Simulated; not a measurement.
# MnPrTi2, a composed functional: a self-consistent calculation at fixed positions

Program: an electronic-structure code (development build), plane waves with its own PAW datasets. The cell is a known structure type with other elements put in, at an estimated volume. It was generated, and needn't be a real material.

## Input

Lengths are in Å, energies in eV and positions fractional. Keys for the starting density, mixing and convergence are left out.

```yaml
crystal:
  lattice:
    - [2.12032534, 3.6725071, 0.0]
    - [-2.12032534, 3.6725071, 0.0]
    - [0.0, -2.4483384, 5.27061017]
  atoms:
    - { symbol: Mn, position: [0.5, 0.5, 0.5] }
    - { symbol: Pr, position: [0.0, 0.0, 0.0] }
    - { symbol: Ti, position: [0.1888, 0.1888, 0.5664] }
    - { symbol: Ti, position: [0.8112, 0.8112, 0.4336] }
kpoints:
  mp_grid: { grid: [5, 5, 4], shift: [0.5, 0.5, 0.5] }
magnetization:
  spin_polarized: false
scf:
  occupations: { method: gaussian, width: 0.1376 }
  lower_state_search: "off"
hamiltonian:
  pseudopotentials: { kind: paw }
  xc:
    exchange: { pbe: { weight: 1.0, kappa: 1.164, mu: 0.2452 } }
    correlation: { pbe: { weight: 1.0, beta: 0.0657 } }
basis:
  ecutwfc: 420
```

## Result

- Free energy: -15899.0583 eV per cell, -3974.7646 eV per atom (its zero depends on the PAW datasets)
- Energy extrapolated to zero smearing: -15898.9686 eV per cell
- Valence electrons: 52
- k-points at the start of the run: 30
- Spin: not polarised

Electrons near each atom are the smooth valence density's integral over a sphere (radii in Å: Mn 1.40, Pr 1.40, Ti 1.40). The spheres may overlap, only waves up to 11 Å⁻¹ are summed, and the values aren't ionic charges.

| Atom | Electrons |
|---|---|
| Mn 1 | 14.85 |
| Pr 2 | 10.42 |
| Ti 3 | 11.32 |
| Ti 4 | 11.32 |

Long-wave Fourier components of the smooth valence density, as its integral over the cell times exp(-iG·r), in electrons:

| h k l | d, Å | Re | Im |
|---|---|---|---|
| 0 0 1 | 5.271 | -22.0 | 0.00 |
| 1 1 -1 | 3.577 | 1.67 | 0.00 |
| 0 1 0 | 3.577 | 1.67 | 0.00 |
| 1 0 0 | 3.577 | 1.67 | 0.00 |
| 1 1 0 | 3.331 | 6.20 | 0.00 |
| 0 1 -1 | 3.331 | 6.20 | 0.00 |
| 1 0 -1 | 3.331 | 6.20 | 0.00 |
| 1 1 -2 | 2.691 | 14.6 | 0.00 |
| 0 1 1 | 2.691 | 14.6 | 0.00 |
| 1 0 1 | 2.691 | 14.6 | 0.00 |
| 0 0 2 | 2.635 | 22.8 | 0.00 |
| 0 1 -2 | 2.396 | 6.15 | 0.00 |
| 1 1 1 | 2.396 | 6.15 | 0.00 |
| 1 0 -2 | 2.396 | 6.15 | 0.00 |

This state isn't known to be the ground state.
